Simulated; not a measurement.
# Sn2Ni2Co2, a composed functional: a self-consistent calculation at fixed positions

Program: an electronic-structure code (development build), plane waves with its own PAW datasets. The cell matches entry 1524150 of the Crystallography Open Database, at 0.996 times its volume per atom.

## Input

Lengths are in Å, energies in eV and positions fractional. Keys for the starting density, mixing and convergence are left out.

```yaml
crystal:
  lattice:
    - [2.057333, 3.563401, 0.0]
    - [-2.057333, 3.563401, 0.0]
    - [0.0, 0.0, 5.201258]
  atoms:
    - { symbol: Sn, position: [0.3333, 0.3334, 0.25] }
    - { symbol: Sn, position: [0.6666, 0.6667, 0.75] }
    - { symbol: Ni, position: [0.3333, 0.3334, 0.75] }
    - { symbol: Ni, position: [0.6666, 0.6667, 0.25] }
    - { symbol: Co, position: [0.0, 0.0, 0.0] }
    - { symbol: Co, position: [0.0, 0.0, 0.5] }
kpoints:
  mp_grid: { grid: [5, 5, 4], shift: [0.0, 0.0, 0.5] }
magnetization:
  spin_polarized: false
scf:
  occupations: { method: fermi_dirac, width: 0.047 }
  lower_state_search: "off"
hamiltonian:
  pseudopotentials: { kind: paw }
  xc: { exchange: slater, correlation: pbe }
basis:
  ecutwfc: 420
```

## Result

- Free energy: -33200.8914 eV per cell, -5533.4819 eV per atom (its zero depends on the PAW datasets)
- Energy extrapolated to zero smearing: -33200.8714 eV per cell
- Valence electrons: 98
- k-points at the start of the run: 18
- Spin: not polarised

Electrons near each atom are the smooth valence density's integral over a sphere (radii in Å: Sn 1.40, Ni 1.38, Co 1.39). The spheres may overlap, only waves up to 11 Å⁻¹ are summed, and the values aren't ionic charges.

| Atom | Electrons |
|---|---|
| Sn 1 | 12.77 |
| Sn 2 | 12.77 |
| Ni 3 | 18.14 |
| Ni 4 | 18.14 |
| Co 5 | 16.86 |
| Co 6 | 16.86 |

Long-wave Fourier components of the smooth valence density, as its integral over the cell times exp(-iG·r), in electrons:

| h k l | d, Å | Re | Im |
|---|---|---|---|
| 0 1 0 | 3.563 | 3.31 | 0.01 |
| 1 0 0 | 3.563 | 3.31 | -0.01 |
| 1 1 0 | 3.563 | 3.32 | 0.00 |
| 0 1 1 | 2.940 | 9.51 | 0.00 |
| 0 1 -1 | 2.940 | -9.51 | 0.00 |
| 1 0 1 | 2.940 | 9.51 | 0.00 |
| 1 0 -1 | 2.940 | -9.51 | 0.00 |
| 1 1 1 | 2.940 | -9.51 | 0.00 |
| 1 1 -1 | 2.940 | 9.51 | 0.00 |
| 0 0 2 | 2.601 | -16.3 | 0.00 |
| 0 1 2 | 2.101 | 36.2 | -0.01 |
| 0 1 -2 | 2.101 | 36.2 | -0.01 |
| 1 0 2 | 2.101 | 36.2 | 0.01 |
| 1 0 -2 | 2.101 | 36.2 | 0.01 |

This state isn't known to be the ground state.
